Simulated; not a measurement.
# ErCu, PBE: a self-consistent calculation at fixed positions

Program: an electronic-structure code (development build), plane waves with its own PAW datasets. The system is an isolated atom, molecule or cluster in a periodic box.

## Input

Lengths are in Å, energies in eV and positions fractional. Keys for the starting density, mixing and convergence are left out.

```yaml
crystal:
  lattice:
    - [10.944499, 0.0, 0.0]
    - [0.0, 9.101537, 0.0]
    - [0.0, 0.0, 10.11242]
  atoms:
    - { symbol: Er, position: [0.715843, 0.825449, 0.858593] }
    - { symbol: Cu, position: [0.834222, 0.606662, 0.672425] }
kpoints:
  mp_grid: { grid: [1, 1, 1], shift: [0.0, 0.0, 0.0] }
magnetization:
  spin_polarized: false
scf:
  occupations: { method: fermi_dirac }
  lower_state_search: "off"
hamiltonian:
  pseudopotentials: { kind: paw }
  xc: pbe
basis:
  ecutwfc: 420
```

## Result

- Free energy: -18707.2713 eV per cell, -9353.6356 eV per atom (its zero depends on the PAW datasets)
- Energy extrapolated to zero smearing: -18706.9194 eV per cell
- Valence electrons: 41
- k-points at the start of the run: 1
- Spin: not polarised

Electrons near each atom are the smooth valence density's integral over a sphere (radii in Å: Er 1.40, Cu 1.40). The spheres may overlap, only waves up to 11 Å⁻¹ are summed, and the values aren't ionic charges.

| Atom | Electrons |
|---|---|
| Er 1 | 19.90 |
| Cu 2 | 18.06 |

Long-wave Fourier components of the smooth valence density, as its integral over the cell times exp(-iG·r), in electrons:

| h k l | d, Å | Re | Im |
|---|---|---|---|
| 1 0 0 | 10.944 | 5.00 | 36.6 |
| 0 0 1 | 10.112 | 4.33 | 32.6 |
| 0 1 0 | 9.101 | -5.19 | 29.8 |
| 1 0 1 | 7.427 | -36.0 | 9.77 |
| 1 0 -1 | 7.427 | 22.1 | 0.09 |
| 1 1 0 | 6.998 | -36.0 | -1.49 |
| 1 -1 0 | 6.998 | 17.9 | -5.42 |
| 0 1 1 | 6.765 | -11.3 | 0.16 |
| 0 1 -1 | 6.765 | 35.7 | 11.3 |
| 1 1 1 | 5.754 | -2.04 | -22.7 |
| 1 1 -1 | 5.754 | -5.79 | 34.8 |
| 1 -1 1 | 5.754 | 14.1 | 29.4 |
| 1 -1 -1 | 5.754 | 1.84 | 2.10 |
| 2 0 0 | 5.472 | -25.7 | 7.38 |

This state isn't known to be the ground state.
